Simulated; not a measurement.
# Rb2Pt3S4, PBE: a self-consistent calculation at fixed positions

Program: an electronic-structure code (development build), plane waves with its own PAW datasets. The cell is strained, with displaced atoms. It was generated, and needn't be a real material.

## Input

Lengths are in Å, energies in eV and positions fractional. Keys for the starting density, mixing and convergence are left out.

```yaml
crystal:
  lattice:
    - [-3.375163, 5.729274, -0.009026]
    - [3.294901, -0.058387, 6.764162]
    - [3.175664, 5.611673, 0.0097]
  atoms:
    - { symbol: Rb, position: [0.354154, 0.702945, 0.657298] }
    - { symbol: Rb, position: [0.646795, 0.347562, 0.322568] }
    - { symbol: Pt, position: [0.97905, 0.00913, 0.996738] }
    - { symbol: S, position: [0.327506, 0.272008, 0.016725] }
    - { symbol: S, position: [0.968791, 0.228099, 0.690299] }
    - { symbol: S, position: [0.66355, 0.732898, 0.944401] }
    - { symbol: S, position: [0.077169, 0.797605, 0.253101] }
    - { symbol: Pt, position: [0.987613, 0.00321, 0.490867] }
    - { symbol: Pt, position: [0.442028, 0.994025, 0.025458] }
kpoints:
  mp_grid: { grid: [4, 3, 4], shift: [0.5, 0.5, 0.5] }
magnetization:
  spin_polarized: false
scf:
  occupations: { method: fermi_dirac }
  lower_state_search: "off"
hamiltonian:
  pseudopotentials: { kind: paw }
  xc: pbe
basis:
  ecutwfc: 420
```

## Result

- Free energy: -47715.7760 eV per cell, -5301.7529 eV per atom (its zero depends on the PAW datasets)
- Energy extrapolated to zero smearing: -47715.7601 eV per cell
- Valence electrons: 96
- k-points at the start of the run: 24
- Spin: not polarised

Electrons near each atom are the smooth valence density's integral over a sphere (radii in Å: Rb 1.40, Pt 1.40, S 1.32). The spheres may overlap, only waves up to 11 Å⁻¹ are summed, and the values aren't ionic charges.

| Atom | Electrons |
|---|---|
| Rb 1 | 7.45 |
| Rb 2 | 7.44 |
| Pt 3 | 16.82 |
| S 4 | 5.20 |
| S 5 | 5.41 |
| S 6 | 5.12 |
| S 7 | 5.87 |
| Pt 8 | 16.96 |
| Pt 9 | 17.19 |

Long-wave Fourier components of the smooth valence density, as its integral over the cell times exp(-iG·r), in electrons:

| h k l | d, Å | Re | Im |
|---|---|---|---|
| 0 1 0 | 6.755 | 43.0 | 0.19 |
| 1 0 1 | 5.668 | -12.9 | -3.13 |
| 1 -1 0 | 5.307 | 17.1 | -0.95 |
| 1 0 0 | 5.288 | 12.0 | -3.55 |
| 0 1 1 | 5.170 | 12.7 | -1.73 |
| 0 0 1 | 5.152 | 15.3 | -2.55 |
| 1 1 1 | 4.342 | -16.3 | -4.26 |
| 1 -1 1 | 4.341 | -21.2 | -2.80 |
| 1 -2 0 | 3.556 | 17.1 | 4.04 |
| 1 1 0 | 3.539 | 21.0 | -5.65 |
| 0 2 1 | 3.514 | 19.7 | -5.42 |
| 0 1 -1 | 3.497 | 15.9 | 1.87 |
| 0 2 0 | 3.377 | 18.6 | 2.04 |
| 1 -1 -1 | 3.274 | 10.2 | -5.09 |

This state isn't known to be the ground state.
